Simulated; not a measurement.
# Zr2SeN2, a composed functional: a self-consistent calculation at fixed positions

Program: an electronic-structure code (development build), plane waves with its own PAW datasets. The cell is a known structure type with other elements put in, at an estimated volume. It was generated, and needn't be a real material.

## Input

Lengths are in Å, energies in eV and positions fractional. Keys for the starting density, mixing and convergence are left out.

```yaml
crystal:
  lattice:
    - [1.855258, 3.213399, 0.0]
    - [-1.855258, 3.213399, 0.0]
    - [0.0, 0.0, 6.599674]
  atoms:
    - { symbol: Zr, position: [0.6667, 0.6666, 0.2793] }
    - { symbol: Zr, position: [0.3333, 0.3334, 0.7207] }
    - { symbol: Se, position: [0.0, 0.0, 0.0] }
    - { symbol: "N", position: [0.6667, 0.6666, 0.6287] }
    - { symbol: "N", position: [0.3333, 0.3334, 0.3713] }
kpoints:
  mp_grid: { grid: [3, 3, 2], shift: [0, 0, 0] }
magnetization:
  spin_polarized: false
scf:
  occupations: { method: fermi_dirac }
hamiltonian:
  pseudopotentials: { kind: paw }
  xc:
    exchange: pbe
    correlation: pbe
    exx: { coeff: 0.337, omega: 0.228 }
basis:
  ecutwfc: 420
```

## Result

The hybrid ran on the mesh above. Its free energy and density were then corrected to a 6×6×3 mesh, by adding the change that a PBE run showed between the two meshes.

- Free energy: -14620.4886 eV per cell, -2924.0977 eV per atom (its zero depends on the PAW datasets)
- Valence electrons: 50
- k-points at the start of the run: 8
- Spin: not polarised

Electrons near each atom are the smooth valence density's integral over a sphere (radii in Å: Zr 1.40, Se 1.40, N 1.02). The spheres may overlap, only waves up to 11 Å⁻¹ are summed, and the values aren't ionic charges.

| Atom | Electrons |
|---|---|
| Zr 1 | 9.94 |
| Zr 2 | 9.94 |
| Se 3 | 15.34 |
| N 4 | 4.93 |
| N 5 | 4.93 |

Long-wave Fourier components of the smooth valence density, as its integral over the cell times exp(-iG·r), in electrons:

| h k l | d, Å | Re | Im |
|---|---|---|---|
| 0 0 1 | 6.600 | 4.41 | 0.00 |
| 0 0 2 | 3.300 | -0.78 | 0.00 |
| 0 1 0 | 3.213 | 1.38 | 0.00 |
| 1 0 0 | 3.213 | 1.39 | 0.00 |
| 1 1 0 | 3.213 | 1.39 | 0.00 |
| 0 1 1 | 2.889 | 19.2 | 0.00 |
| 0 1 -1 | 2.889 | 8.96 | 0.00 |
| 1 0 1 | 2.889 | 19.2 | 0.00 |
| 1 0 -1 | 2.889 | 8.96 | 0.00 |
| 1 1 1 | 2.889 | 8.96 | 0.00 |
| 1 1 -1 | 2.889 | 19.2 | 0.00 |
| 0 1 2 | 2.302 | 14.8 | 0.00 |
| 0 1 -2 | 2.302 | 10.9 | 0.00 |
| 1 0 2 | 2.302 | 14.8 | 0.00 |

This state isn't known to be the ground state.
